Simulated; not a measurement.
# Fe, r2SCAN: a self-consistent calculation at fixed positions

Program: an electronic-structure code (development build), plane waves with its own PAW datasets. The cell matches entry 1100108 of the Crystallography Open Database, at 1.002 times its volume per atom.

## Input

Lengths are in Å, energies in eV and positions fractional. Keys for the starting density, mixing and convergence are left out.

```yaml
crystal:
  lattice:
    - [-1.435209, 1.435209, 1.435209]
    - [1.435209, -1.435209, 1.435209]
    - [1.435209, 1.435209, -1.435209]
  atoms:
    - { symbol: Fe, position: [0.0, 0.0, 0.0] }
kpoints:
  mp_grid: { grid: [9, 9, 9], shift: [0.0, 0.0, 0.0] }
magnetization:
  spin_polarized: false
scf:
  occupations: { method: fermi_dirac, width: 0.0161 }
  lower_state_search: "off"
hamiltonian:
  pseudopotentials: { kind: paw }
  xc: r2scan
basis:
  ecutwfc: 500
```

## Result

- Free energy: -4484.6265 eV per cell, -4484.6265 eV per atom (its zero depends on the PAW datasets)
- Energy extrapolated to zero smearing: -4484.6255 eV per cell
- Valence electrons: 16
- k-points at the start of the run: 35
- Spin: not polarised

Electrons near each atom are the smooth valence density's integral over a sphere (radii in Å: Fe 1.40). The spheres may overlap, only waves up to 11 Å⁻¹ are summed, and the values aren't ionic charges.

| Atom | Electrons |
|---|---|
| Fe 1 | 15.87 |

Long-wave Fourier components of the smooth valence density, as its integral over the cell times exp(-iG·r), in electrons:

| h k l | d, Å | Re | Im |
|---|---|---|---|
| 0 0 1 | 2.030 | 8.45 | 0.00 |
| 0 1 0 | 2.030 | 8.45 | 0.00 |
| 0 1 -1 | 2.030 | 8.45 | 0.00 |
| 1 0 0 | 2.030 | 8.45 | 0.00 |
| 1 0 -1 | 2.030 | 8.45 | 0.00 |
| 1 -1 0 | 2.030 | 8.45 | 0.00 |
| 1 1 -1 | 1.435 | 5.51 | 0.00 |
| 1 -1 1 | 1.435 | 5.51 | 0.00 |
| 1 -1 -1 | 1.435 | 5.51 | 0.00 |
| 0 2 -1 | 1.172 | 3.77 | 0.00 |
| 1 1 0 | 1.172 | 3.77 | 0.00 |
| 1 1 -2 | 1.172 | 3.77 | 0.00 |
| 2 0 -1 | 1.172 | 3.77 | 0.00 |
| 0 1 1 | 1.172 | 3.77 | 0.00 |

This state isn't known to be the ground state.
